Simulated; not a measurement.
# Tm2Pd3Si4, a composed functional +U: a self-consistent calculation at fixed positions

Program: an electronic-structure code (development build), plane waves with its own PAW datasets. The cell is a crystal's, with a point defect. It was generated, and needn't be a real material.

## Input

Lengths are in Å, energies in eV and positions fractional. Keys for the starting density, mixing and convergence are left out.

```yaml
crystal:
  lattice:
    - [-2.162903, 2.007078, 4.991898]
    - [4.093867, -0.031896, -0.082957]
    - [2.099111, 6.158728, -5.07537]
  atoms:
    - { symbol: Tm, position: [0.000971, 0.995028, 0.004671] }
    - { symbol: Tm, position: [0.528177, 0.053629, 0.477813] }
    - { symbol: Pd, position: [0.09739, 0.271194, 0.60615] }
    - { symbol: Pd, position: [0.636809, 0.212423, 0.130235] }
    - { symbol: Pd, position: [0.350263, 0.736226, 0.852941] }
    - { symbol: Si, position: [0.01363, 0.287122, 0.27086] }
    - { symbol: Si, position: [0.660538, 0.397293, 0.864603] }
    - { symbol: Si, position: [0.443792, 0.674251, 0.204969] }
    - { symbol: Si, position: [0.939181, 0.621526, 0.710482] }
kpoints:
  mp_grid: { grid: [4, 5, 3], shift: [0.0, 0.5, 0.5] }
magnetization:
  spin_polarized: false
scf:
  occupations: { method: fermi_dirac }
hamiltonian:
  pseudopotentials: { kind: paw }
  xc: { exchange: pbe, correlation: lda }
  hubbard:
    projectors: all-electron-ortho-atomic
    sites:
      - { species: Pd, l: d, u_eff: 1.73 }
      - { species: Tm, l: f, u_eff: 2.31 }
basis:
  ecutwfc: 420
```

## Result

- Free energy: -49655.2293 eV per cell, -5517.2477 eV per atom (its zero depends on the PAW datasets)
- Energy extrapolated to zero smearing: -49655.0237 eV per cell
- Valence electrons: 116
- k-points at the start of the run: 31
- Spin: not polarised

Electrons near each atom are the smooth valence density's integral over a sphere (radii in Å: Tm 1.40, Pd 1.40, Si 1.40). The spheres may overlap, only waves up to 11 Å⁻¹ are summed, and the values aren't ionic charges.

| Atom | Electrons |
|---|---|
| Tm 1 | 21.05 |
| Tm 2 | 20.88 |
| Pd 3 | 17.44 |
| Pd 4 | 18.20 |
| Pd 5 | 17.61 |
| Si 6 | 3.98 |
| Si 7 | 3.93 |
| Si 8 | 3.81 |
| Si 9 | 4.01 |

Eigenvalues of the Hubbard occupation matrices (for one spin):

- Tm 1 4f: 0.47 0.97 0.97 0.98 0.99 0.99 0.99
- Tm 2 4f: 0.44 0.98 0.98 0.99 0.99 0.99 0.99
- Pd 3 4d: 0.91 0.93 0.95 0.95 0.96
- Pd 4 4d: 0.90 0.92 0.93 0.95 0.96
- Pd 5 4d: 0.91 0.92 0.94 0.96 0.96

Long-wave Fourier components of the smooth valence density, as its integral over the cell times exp(-iG·r), in electrons:

| h k l | d, Å | Re | Im |
|---|---|---|---|
| 0 0 1 | 7.607 | 10.4 | 7.14 |
| 1 0 0 | 5.092 | -4.87 | -4.19 |
| 1 0 -1 | 4.967 | -6.38 | -6.21 |
| 1 -1 -1 | 3.838 | 28.9 | -12.4 |
| 0 0 2 | 3.804 | 28.1 | -9.36 |
| 1 0 1 | 3.748 | 32.5 | 13.6 |
| 0 1 0 | 3.730 | 30.4 | -18.3 |
| 1 -1 0 | 3.638 | -16.4 | 11.2 |
| 1 0 -2 | 3.603 | -5.90 | 18.8 |
| 0 1 1 | 3.546 | -9.85 | 7.23 |
| 1 -1 -2 | 3.249 | 6.89 | 5.43 |
| 0 1 -1 | 3.181 | 15.1 | 21.8 |
| 1 -1 1 | 2.913 | 1.69 | -0.42 |
| 0 1 2 | 2.866 | 0.67 | -9.08 |

This state isn't known to be the ground state.
